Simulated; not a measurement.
# CuC2N2S2, r2SCAN: a self-consistent calculation at fixed positions

Program: an electronic-structure code (development build), plane waves with its own PAW datasets. The cell matches entry 1559345 of the Crystallography Open Database, at 1.024 times its volume per atom. It carries a charge of +2 e.

## Input

Lengths are in Å, energies in eV and positions fractional. Keys for the starting density, mixing and convergence are left out.

```yaml
crystal:
  lattice:
    - [3.9465683, 0.0, 0.0]
    - [-2.27306919, 5.227785, 0.0]
    - [0.52532424, 1.11372771, 5.98985537]
  atoms:
    - { symbol: Cu, position: [0.0, 0.0, 0.0], spin: 1.0 }
    - { symbol: C, position: [0.73998, 0.51547, 0.78756], spin: 0.0 }
    - { symbol: C, position: [0.26002, 0.48453, 0.21244], spin: 0.0 }
    - { symbol: "N", position: [0.12878, 0.28463, 0.15861], spin: 0.0 }
    - { symbol: "N", position: [0.87122, 0.71537, 0.84139], spin: 0.0 }
    - { symbol: S, position: [0.54961, 0.22294, 0.71543], spin: 0.0 }
    - { symbol: S, position: [0.45039, 0.77706, 0.28457], spin: 0.0 }
kpoints:
  mp_grid: { grid: [5, 4, 3], shift: [0.0, 0.0, 0.0] }
magnetization:
  spin_polarized: true
scf:
  occupations: { method: tetrahedron }
hamiltonian:
  pseudopotentials: { kind: paw }
  xc: r2scan
total_charge: 2
basis:
  ecutwfc: 500
```

## Result

- Free energy: -9718.6460 eV per cell, -1388.3780 eV per atom (its zero depends on the PAW datasets)
- Valence electrons: 47
- k-points at the start of the run: 31
- Spin: collinear
- Total spin moment of the cell: about 1.9 μB

Electrons near each atom are the smooth valence density's integral over a sphere (radii in Å: Cu 1.40, C 1.06, N 1.02, S 1.32). The spheres may overlap, only waves up to 11 Å⁻¹ are summed, and the values aren't ionic charges. The spin moments are the program's own, from other spheres that don't overlap.

| Atom | Electrons | Spin moment, μB |
|---|---|---|
| Cu 1 | 18.53 | 0.43 |
| C 2 | 4.75 | -0.03 |
| C 3 | 4.75 | -0.03 |
| N 4 | 5.27 | 0.10 |
| N 5 | 5.27 | 0.10 |
| S 6 | 5.22 | 0.19 |
| S 7 | 5.22 | 0.19 |

Long-wave Fourier components of the smooth valence density, as the integral over the cell of the density times exp(-iG·r), in electrons:

| h k l | d, Å | Re | Im |
|---|---|---|---|
| 0 0 1 | 5.990 | 21.8 | 0.00 |
| 0 1 0 | 5.140 | 10.2 | 0.00 |
| 0 1 1 | 4.309 | 13.7 | 0.00 |
| 1 -1 0 | 3.757 | 17.7 | 0.00 |
| 0 1 -1 | 3.590 | 13.7 | 0.00 |
| 1 0 0 | 3.577 | 14.3 | 0.00 |
| 1 0 1 | 3.301 | 8.03 | 0.00 |
| 1 -1 1 | 3.222 | 31.7 | 0.00 |
| 1 -1 -1 | 3.145 | 3.75 | 0.00 |
| 0 0 2 | 2.995 | 3.44 | 0.00 |
| 1 0 -1 | 2.883 | 26.5 | 0.00 |
| 0 1 2 | 2.822 | 10.0 | 0.00 |
| 1 -2 0 | 2.680 | 10.3 | 0.00 |
| 0 2 0 | 2.570 | 8.15 | 0.00 |

This state isn't known to be the ground state.
